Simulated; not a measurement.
# Sb2Te4Sn, PBE: a self-consistent calculation at fixed positions

Program: an electronic-structure code (development build), plane waves with its own PAW datasets. The cell is disordered. It was generated, and needn't be a real material.

## Input

Lengths are in Å, energies in eV and positions fractional. Keys for the starting density, mixing and convergence are left out.

```yaml
crystal:
  lattice:
    - [7.117776, 0.493023, 0.217957]
    - [0.876967, 6.272884, 0.512763]
    - [-1.366845, 0.629368, 5.830287]
  atoms:
    - { symbol: Sb, position: [0.891292, 0.511098, 0.209165] }
    - { symbol: Sb, position: [0.434105, 0.825601, 0.790377] }
    - { symbol: Te, position: [0.218245, 0.360859, 0.719253] }
    - { symbol: Te, position: [0.932239, 0.847034, 0.741268] }
    - { symbol: Sn, position: [0.723094, 0.053716, 0.178629] }
    - { symbol: Te, position: [0.740344, 0.385319, 0.696264] }
    - { symbol: Te, position: [0.37228, 0.477268, 0.2338] }
kpoints:
  mp_grid: { grid: [3, 3, 3], shift: [0.0, 0.0, 0.0] }
magnetization:
  spin_polarized: false
scf:
  occupations: { method: fermi_dirac, width: 0.0344 }
  lower_state_search: "off"
hamiltonian:
  pseudopotentials: { kind: paw }
  xc: pbe
basis:
  ecutwfc: 420
```

## Result

- Free energy: -46910.8734 eV per cell, -6701.5533 eV per atom (its zero depends on the PAW datasets)
- Energy extrapolated to zero smearing: -46910.8637 eV per cell
- Valence electrons: 108
- k-points at the start of the run: 14
- Spin: not polarised

Electrons near each atom are the smooth valence density's integral over a sphere (radii in Å: Sb 1.40, Te 1.40, Sn 1.40). The spheres may overlap, only waves up to 11 Å⁻¹ are summed, and the values aren't ionic charges.

| Atom | Electrons |
|---|---|
| Sb 1 | 12.83 |
| Sb 2 | 12.79 |
| Te 3 | 13.89 |
| Te 4 | 13.92 |
| Sn 5 | 11.96 |
| Te 6 | 13.90 |
| Te 7 | 13.90 |

Long-wave Fourier components of the smooth valence density, as its integral over the cell times exp(-iG·r), in electrons:

| h k l | d, Å | Re | Im |
|---|---|---|---|
| 1 0 0 | 6.797 | 1.11 | 11.0 |
| 0 1 0 | 6.093 | -20.6 | -1.92 |
| 0 0 1 | 5.796 | 5.01 | 15.6 |
| 1 1 0 | 5.213 | -1.05 | 12.3 |
| 1 0 -1 | 5.011 | -10.6 | -2.05 |
| 0 1 1 | 4.686 | -1.46 | 15.0 |
| 1 -1 0 | 4.071 | -1.81 | 9.24 |
| 1 0 1 | 3.984 | 4.07 | 6.07 |
| 1 1 -1 | 3.888 | -15.1 | 2.39 |
| 1 1 1 | 3.864 | 11.3 | 1.40 |
| 1 -1 -1 | 3.853 | -11.4 | 0.78 |
| 0 1 -1 | 3.838 | 11.8 | -4.45 |
| 2 0 0 | 3.399 | -13.2 | 26.5 |
| 2 1 0 | 3.334 | -5.58 | 16.9 |

This state isn't known to be the ground state.
